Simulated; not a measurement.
# YbRe2Ir2, r2SCAN: a self-consistent calculation at fixed positions

Program: an electronic-structure code (development build), plane waves with its own PAW datasets. The cell is a known structure type with other elements put in, at an estimated volume. It was generated, and needn't be a real material.

## Input

Lengths are in Å, energies in eV and positions fractional. Keys for the starting density, mixing and convergence are left out.

```yaml
crystal:
  lattice:
    - [0.0, 4.233393, 0.0]
    - [4.233393, 0.0, 0.0]
    - [2.116697, 2.116697, -4.941314]
  atoms:
    - { symbol: Yb, position: [0.0, 0.0, 0.0] }
    - { symbol: Re, position: [0.375, 0.375, 0.25] }
    - { symbol: Re, position: [0.625, 0.625, 0.75] }
    - { symbol: Ir, position: [0.75, 0.25, 0.5] }
    - { symbol: Ir, position: [0.25, 0.75, 0.5] }
kpoints:
  mp_grid: { grid: [5, 5, 4], shift: [0.5, 0.5, 0.5] }
magnetization:
  spin_polarized: false
scf:
  occupations: { method: gaussian, width: 0.0247 }
  lower_state_search: standard
hamiltonian:
  pseudopotentials: { kind: paw }
  xc: r2scan
basis:
  ecutwfc: 500
```

## Result

- Free energy: -59464.4299 eV per cell, -11892.8860 eV per atom (its zero depends on the PAW datasets)
- Energy extrapolated to zero smearing: -59464.4295 eV per cell
- Valence electrons: 88
- k-points at the start of the run: 30
- Spin: not polarised

Electrons near each atom are the smooth valence density's integral over a sphere (radii in Å: Yb 1.40, Re 1.40, Ir 1.40). The spheres may overlap, only waves up to 11 Å⁻¹ are summed, and the values aren't ionic charges.

| Atom | Electrons |
|---|---|
| Yb 1 | 22.05 |
| Re 2 | 14.16 |
| Re 3 | 14.16 |
| Ir 4 | 16.45 |
| Ir 5 | 16.45 |

Long-wave Fourier components of the smooth valence density, as its integral over the cell times exp(-iG·r), in electrons:

| h k l | d, Å | Re | Im |
|---|---|---|---|
| 0 0 1 | 4.941 | -7.08 | 0.00 |
| 0 1 0 | 3.891 | 4.07 | 0.00 |
| 0 1 1 | 3.891 | 4.07 | 0.00 |
| 1 0 0 | 3.891 | 4.07 | 0.00 |
| 1 0 1 | 3.891 | 4.07 | 0.00 |
| 1 1 1 | 2.994 | 12.9 | 0.00 |
| 1 -1 0 | 2.994 | 12.9 | 0.00 |
| 0 1 2 | 2.600 | 24.7 | 0.00 |
| 0 1 -1 | 2.600 | 24.7 | 0.00 |
| 1 0 2 | 2.600 | 24.7 | 0.00 |
| 1 0 -1 | 2.600 | 24.7 | 0.00 |
| 1 1 0 | 2.560 | 31.4 | 0.00 |
| 1 1 2 | 2.560 | 31.4 | 0.00 |
| 1 -1 1 | 2.560 | 31.4 | 0.00 |

This state isn't known to be the ground state.
